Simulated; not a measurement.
# Cl4Hg2S4, r2SCAN: a self-consistent calculation at fixed positions

Program: an electronic-structure code (development build), plane waves with its own PAW datasets. The cell is a known structure type with other elements put in, at an estimated volume, with no exact symmetry. It was generated, and needn't be a real material.

## Input

Lengths are in Å, energies in eV and positions fractional. Keys for the starting density, mixing and convergence are left out.

```yaml
crystal:
  lattice:
    - [6.53034583, -0.00730636, -0.19747042]
    - [3.27162579, -5.86299978, -0.0531708]
    - [2.69823561, 0.0485202, -6.35483302]
  atoms:
    - { symbol: Cl, position: [0.431336, 0.592486, 0.233152] }
    - { symbol: Cl, position: [0.994373, 0.578727, 0.763977] }
    - { symbol: Cl, position: [0.556443, 0.416583, 0.778497] }
    - { symbol: Cl, position: [0.029816, 0.408037, 0.221274] }
    - { symbol: Hg, position: [0.136937, 0.748691, 0.996275] }
    - { symbol: Hg, position: [0.881022, 0.257378, 0.993621] }
    - { symbol: S, position: [0.858197, 0.013258, 0.326064] }
    - { symbol: S, position: [0.151208, 0.998266, 0.677601] }
    - { symbol: S, position: [0.653661, 0.979935, 0.152581] }
    - { symbol: S, position: [0.354532, 0.011478, 0.859433] }
kpoints:
  mp_grid: { grid: [4, 3, 3], shift: [0.0, 0.0, 0.0] }
magnetization:
  spin_polarized: false
scf:
  occupations: { method: tetrahedron }
  lower_state_search: "off"
hamiltonian:
  pseudopotentials: { kind: paw }
  xc: r2scan
basis:
  ecutwfc: 500
```

## Result

- Free energy: -35609.5912 eV per cell, -3560.9591 eV per atom (its zero depends on the PAW datasets)
- Valence electrons: 92
- k-points at the start of the run: 19
- Spin: not polarised

Electrons near each atom are the smooth valence density's integral over a sphere (radii in Å: Cl 1.28, Hg 1.40, S 1.32). The spheres may overlap, only waves up to 11 Å⁻¹ are summed, and the values aren't ionic charges.

| Atom | Electrons |
|---|---|
| Cl 1 | 6.15 |
| Cl 2 | 6.16 |
| Cl 3 | 6.17 |
| Cl 4 | 6.15 |
| Hg 5 | 18.65 |
| Hg 6 | 18.64 |
| S 7 | 5.11 |
| S 8 | 5.17 |
| S 9 | 5.07 |
| S 10 | 5.12 |

Long-wave Fourier components of the smooth valence density, as its integral over the cell times exp(-iG·r), in electrons:

| h k l | d, Å | Re | Im |
|---|---|---|---|
| 0 0 1 | 6.270 | 39.9 | 0.96 |
| 0 1 0 | 5.859 | -2.49 | -0.20 |
| 1 1 0 | 5.312 | 24.1 | -1.68 |
| 1 0 0 | 5.276 | 24.1 | -2.58 |
| 1 0 1 | 5.101 | 23.8 | -0.89 |
| 1 1 1 | 5.076 | 22.5 | -1.43 |
| 0 1 -1 | 4.315 | -2.56 | 0.34 |
| 0 1 1 | 4.247 | -1.16 | -0.71 |
| 1 1 -1 | 3.472 | 12.1 | -2.03 |
| 1 0 -1 | 3.444 | 11.4 | -1.79 |
| 1 0 2 | 3.300 | 16.2 | -0.46 |
| 1 1 2 | 3.278 | 16.7 | 0.76 |
| 1 2 0 | 3.275 | -20.9 | 1.49 |
| 2 1 1 | 3.261 | 20.5 | -2.77 |

This state isn't known to be the ground state.
